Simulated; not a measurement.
# Mg2Br2Ba2, a composed functional: a self-consistent calculation at fixed positions

Program: an electronic-structure code (development build), plane waves with its own PAW datasets. The cell is a known structure type with other elements put in, at an estimated volume. It was generated, and needn't be a real material.

## Input

Lengths are in Å, energies in eV and positions fractional. Keys for the starting density, mixing and convergence are left out.

```yaml
crystal:
  lattice:
    - [4.856399, 0.0, 0.0]
    - [-2.428199, 4.205767, 0.0]
    - [0.0, 0.0, 9.834183]
  atoms:
    - { symbol: Mg, position: [0.3333, 0.6667, 0.75] }
    - { symbol: Mg, position: [0.6666, 0.3333, 0.25] }
    - { symbol: Br, position: [0.3333, 0.6667, 0.25] }
    - { symbol: Br, position: [0.6666, 0.3333, 0.75] }
    - { symbol: Ba, position: [0.0, 0.0, 0.0] }
    - { symbol: Ba, position: [0.0, 0.0, 0.5] }
kpoints:
  mp_grid: { grid: [4, 4, 2], shift: [0.0, 0.0, 0.5] }
magnetization:
  spin_polarized: false
scf:
  occupations: { method: fermi_dirac, width: 0.0186 }
  lower_state_search: "off"
hamiltonian:
  pseudopotentials: { kind: paw }
  xc: { exchange: { slater: 0.29, rpbe: 0.71 }, correlation: lyp }
basis:
  ecutwfc: 420
```

## Result

- Free energy: -21103.2740 eV per cell, -3517.2123 eV per atom (its zero depends on the PAW datasets)
- Energy extrapolated to zero smearing: -21103.2736 eV per cell
- Valence electrons: 54
- k-points at the start of the run: 7
- Spin: not polarised

Electrons near each atom are the smooth valence density's integral over a sphere (radii in Å: Mg 1.40, Br 1.40, Ba 1.40). The spheres may overlap, only waves up to 11 Å⁻¹ are summed, and the values aren't ionic charges.

| Atom | Electrons |
|---|---|
| Mg 1 | 8.95 |
| Mg 2 | 8.95 |
| Br 3 | 6.09 |
| Br 4 | 6.09 |
| Ba 5 | 7.37 |
| Ba 6 | 7.37 |

Long-wave Fourier components of the smooth valence density, as its integral over the cell times exp(-iG·r), in electrons:

| h k l | d, Å | Re | Im |
|---|---|---|---|
| 0 0 2 | 4.917 | -14.2 | 0.00 |
| 0 1 0 | 4.206 | -1.89 | 0.00 |
| 1 0 0 | 4.206 | -1.89 | 0.00 |
| 1 -1 0 | 4.206 | -1.89 | 0.00 |
| 0 1 1 | 3.867 | -6.62 | 0.00 |
| 0 1 -1 | 3.867 | 6.62 | 0.00 |
| 1 0 1 | 3.867 | 6.62 | 0.00 |
| 1 0 -1 | 3.867 | -6.62 | 0.00 |
| 1 -1 1 | 3.867 | -6.62 | 0.00 |
| 1 -1 -1 | 3.867 | 6.62 | 0.00 |
| 0 1 2 | 3.196 | 18.1 | 0.00 |
| 0 1 -2 | 3.196 | 18.1 | 0.00 |
| 1 0 2 | 3.196 | 18.1 | 0.00 |
| 1 0 -2 | 3.196 | 18.1 | 0.00 |

This state isn't known to be the ground state.
